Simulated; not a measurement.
# Se8Nd4NiCu3, PBE: a self-consistent calculation at fixed positions

Program: an electronic-structure code (development build), plane waves with its own PAW datasets. The cell is a crystal's, with a point defect. It was generated, and needn't be a real material.

## Input

Lengths are in Å, energies in eV and positions fractional. Keys for the starting density, mixing and convergence are left out.

```yaml
crystal:
  lattice:
    - [6.855896, 0.058209, -0.084806]
    - [0.064539, 7.755267, -0.051324]
    - [-1.014031, -0.05653, 7.102007]
  atoms:
    - { symbol: Se, position: [0.621824, 0.293106, 0.961672] }
    - { symbol: Se, position: [0.413881, 0.764081, 0.501294] }
    - { symbol: Se, position: [0.417227, 0.689466, 0.015862] }
    - { symbol: Se, position: [0.568444, 0.188206, 0.475401] }
    - { symbol: Se, position: [0.093033, 0.392648, 0.279513] }
    - { symbol: Se, position: [0.928432, 0.91161, 0.214361] }
    - { symbol: Se, position: [0.932867, 0.604357, 0.708596] }
    - { symbol: Se, position: [0.102171, 0.089261, 0.782087] }
    - { symbol: Nd, position: [0.305024, 0.019946, 0.199448] }
    - { symbol: Nd, position: [0.664702, 0.563353, 0.310338] }
    - { symbol: Nd, position: [0.686001, 0.929332, 0.79905] }
    - { symbol: Nd, position: [0.262608, 0.42632, 0.680896] }
    - { symbol: Ni, position: [0.052208, 0.667829, 0.056906] }
    - { symbol: Cu, position: [0.914987, 0.16266, 0.504323] }
    - { symbol: Cu, position: [0.886719, 0.341985, 0.924976] }
    - { symbol: Cu, position: [0.10114, 0.846553, 0.526014] }
kpoints:
  mp_grid: { grid: [3, 3, 3], shift: [0.0, 0.0, 0.0] }
magnetization:
  spin_polarized: false
scf:
  occupations: { method: fermi_dirac }
  lower_state_search: "off"
hamiltonian:
  pseudopotentials: { kind: paw }
  xc: pbe
basis:
  ecutwfc: 420
```

## Result

- Free energy: -98801.4676 eV per cell, -6175.0917 eV per atom (its zero depends on the PAW datasets)
- Energy extrapolated to zero smearing: -98800.1854 eV per cell
- Valence electrons: 259
- k-points at the start of the run: 14
- Spin: not polarised

Electrons near each atom are the smooth valence density's integral over a sphere (radii in Å: Se 1.40, Nd 1.40, Ni 1.38, Cu 1.40). The spheres may overlap, only waves up to 11 Å⁻¹ are summed, and the values aren't ionic charges.

| Atom | Electrons |
|---|---|
| Se 1 | 15.60 |
| Se 2 | 15.23 |
| Se 3 | 15.11 |
| Se 4 | 15.11 |
| Se 5 | 14.96 |
| Se 6 | 15.13 |
| Se 7 | 15.16 |
| Se 8 | 15.14 |
| Nd 9 | 11.53 |
| Nd 10 | 11.51 |
| Nd 11 | 11.45 |
| Nd 12 | 11.53 |
| Ni 13 | 17.41 |
| Cu 14 | 18.54 |
| Cu 15 | 19.04 |
| Cu 16 | 18.59 |

Long-wave Fourier components of the smooth valence density, as its integral over the cell times exp(-iG·r), in electrons:

| h k l | d, Å | Re | Im |
|---|---|---|---|
| 0 1 0 | 7.754 | 1.61 | 2.35 |
| 0 0 1 | 7.088 | -6.42 | 5.08 |
| 1 0 0 | 6.774 | 45.2 | -0.19 |
| 1 0 -1 | 5.322 | 7.12 | 3.89 |
| 0 1 -1 | 5.266 | -38.5 | 2.04 |
| 0 1 1 | 5.198 | -14.2 | -0.33 |
| 1 1 0 | 5.139 | 30.5 | -6.01 |
| 1 -1 0 | 5.065 | -27.2 | -1.41 |
| 1 0 1 | 4.561 | -7.27 | 17.3 |
| 1 1 -1 | 4.433 | -10.1 | 0.10 |
| 1 -1 -1 | 4.345 | -5.31 | -1.79 |
| 1 1 1 | 3.933 | -8.16 | -3.68 |
| 1 -1 1 | 3.929 | -18.6 | -12.0 |
| 0 2 0 | 3.877 | -26.7 | -1.06 |

This state isn't known to be the ground state.
